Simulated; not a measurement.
# RhLiOs2, PBE: a self-consistent calculation at fixed positions

Program: an electronic-structure code (development build), plane waves with its own PAW datasets. The cell is a known structure type with other elements put in, then strained and with its atoms displaced. It was generated, and needn't be a real material.

## Input

Lengths are in Å, energies in eV and positions fractional. Keys for the starting density, mixing and convergence are left out.

```yaml
crystal:
  lattice:
    - [3.382078, -0.016707, 0.024059]
    - [-1.705508, 2.952681, 0.018121]
    - [-1.657888, 1.044746, 5.390668]
  atoms:
    - { symbol: Rh, position: [0.015596, 0.935022, 0.003323], spin: 1, spin_axis: [-0.28904, 0.18214, 0.93983] }
    - { symbol: Li, position: [0.515122, 0.501068, 0.494701] }
    - { symbol: Os, position: [0.379514, 0.781559, 0.72237], spin: 2, spin_axis: [-0.28904, 0.18214, 0.93983] }
    - { symbol: Os, position: [0.701004, 0.240222, 0.210696], spin: 2, spin_axis: [-0.28904, 0.18214, 0.93983] }
kpoints:
  mp_grid: { grid: [6, 6, 4], shift: [0.0, 0.0, 0.5] }
magnetization:
  noncollinear: true
  spin_orbit: false
scf:
  occupations: { method: fermi_dirac }
hamiltonian:
  pseudopotentials: { kind: paw }
  xc: pbe
basis:
  ecutwfc: 420
```

## Result

- Free energy: -29368.4221 eV per cell, -7342.1055 eV per atom (its zero depends on the PAW datasets)
- Energy extrapolated to zero smearing: -29368.3499 eV per cell
- Valence electrons: 52
- k-points at the start of the run: 72
- Spin: spinor wavefunctions, with every site's spin moment under 0.01 μB

Electrons near each atom are the smooth valence density's integral over a sphere (radii in Å: Rh 1.40, Li 1.40, Os 1.40). The spheres may overlap, only waves up to 11 Å⁻¹ are summed, and the values aren't ionic charges.

| Atom | Electrons |
|---|---|
| Rh 1 | 17.67 |
| Li 2 | 4.31 |
| Os 3 | 15.05 |
| Os 4 | 15.51 |

Long-wave Fourier components of the smooth valence density, as its integral over the cell times exp(-iG·r), in electrons:

| h k l | d, Å | Re | Im |
|---|---|---|---|
| 0 0 1 | 5.391 | 12.9 | -0.15 |
| 1 -1 -1 | 2.897 | 13.5 | -7.18 |
| 0 1 0 | 2.886 | 9.84 | 3.93 |
| 1 0 0 | 2.885 | -0.65 | 1.50 |
| 0 1 1 | 2.785 | -5.31 | 1.49 |
| 1 -1 0 | 2.769 | -4.39 | -2.23 |
| 1 0 -1 | 2.727 | -1.12 | 5.42 |
| 0 0 2 | 2.696 | -3.17 | -6.90 |
| 1 0 1 | 2.393 | 21.4 | -1.64 |
| 1 -1 -2 | 2.378 | 19.6 | -11.2 |
| 0 1 -1 | 2.357 | 22.0 | -0.24 |
| 0 1 2 | 2.200 | 3.16 | 1.78 |
| 1 -1 1 | 2.180 | -0.56 | -3.87 |
| 1 0 -2 | 2.143 | 10.0 | -3.53 |

This state isn't known to be the ground state.
